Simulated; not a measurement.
# Hg2Cs4Se4, PBE: a self-consistent calculation at fixed positions

Program: an electronic-structure code (development build), plane waves with its own PAW datasets. The cell is strained, with displaced atoms. It was generated, and needn't be a real material.

## Input

Lengths are in Å, energies in eV and positions fractional. Keys for the starting density, mixing and convergence are left out.

```yaml
crystal:
  lattice:
    - [8.198579, -0.096473, 0.214084]
    - [-0.121759, 10.291111, -0.014584]
    - [0.123226, -0.006651, 4.723608]
  atoms:
    - { symbol: Hg, position: [0.491746, 0.494638, 0.000978] }
    - { symbol: Hg, position: [0.993603, 0.004104, 0.999517] }
    - { symbol: Cs, position: [0.393051, 0.828968, 0.508904] }
    - { symbol: Cs, position: [0.610157, 0.168454, 0.491129] }
    - { symbol: Cs, position: [0.893541, 0.668211, 0.464419] }
    - { symbol: Cs, position: [0.105147, 0.325885, 0.49768] }
    - { symbol: Se, position: [0.226299, 0.597881, 0.980844] }
    - { symbol: Se, position: [0.769935, 0.396523, 0.983921] }
    - { symbol: Se, position: [0.735325, 0.910211, 0.985361] }
    - { symbol: Se, position: [0.271227, 0.093623, 0.980219] }
kpoints:
  mp_grid: { grid: [3, 2, 4], shift: [0.5, 0.0, 0.0] }
magnetization:
  spin_polarized: false
scf:
  occupations: { method: fermi_dirac }
  lower_state_search: "off"
hamiltonian:
  pseudopotentials: { kind: paw }
  xc: pbe
basis:
  ecutwfc: 420
```

## Result

- Free energy: -72194.9073 eV per cell, -7219.4907 eV per atom (its zero depends on the PAW datasets)
- Energy extrapolated to zero smearing: -72194.9073 eV per cell
- Valence electrons: 140
- k-points at the start of the run: 14
- Spin: not polarised

Electrons near each atom are the smooth valence density's integral over a sphere (radii in Å: Hg 1.40, Cs 1.40, Se 1.40). The spheres may overlap, only waves up to 11 Å⁻¹ are summed, and the values aren't ionic charges.

| Atom | Electrons |
|---|---|
| Hg 1 | 18.62 |
| Hg 2 | 18.75 |
| Cs 3 | 6.70 |
| Cs 4 | 6.70 |
| Cs 5 | 6.70 |
| Cs 6 | 6.70 |
| Se 7 | 15.02 |
| Se 8 | 14.99 |
| Se 9 | 15.14 |
| Se 10 | 15.04 |

Long-wave Fourier components of the smooth valence density, as its integral over the cell times exp(-iG·r), in electrons:

| h k l | d, Å | Re | Im |
|---|---|---|---|
| 0 1 0 | 10.289 | 1.14 | -1.99 |
| 1 0 0 | 8.188 | 0.90 | 0.06 |
| 1 -1 0 | 6.482 | 17.8 | 1.68 |
| 1 1 0 | 6.335 | 20.6 | 2.49 |
| 0 2 0 | 5.144 | 40.5 | -0.06 |
| 0 0 1 | 4.719 | 64.7 | 4.57 |
| 1 -2 0 | 4.403 | 38.3 | 1.50 |
| 1 2 0 | 4.311 | -38.5 | -1.93 |
| 0 1 -1 | 4.292 | 0.13 | -2.15 |
| 0 1 1 | 4.286 | 1.28 | -0.64 |
| 1 0 1 | 4.184 | 2.22 | -0.75 |
| 2 0 0 | 4.094 | -15.9 | 3.24 |
| 1 0 -1 | 3.999 | -0.97 | 0.62 |
| 1 -1 1 | 3.894 | 29.4 | 0.12 |

This state isn't known to be the ground state.
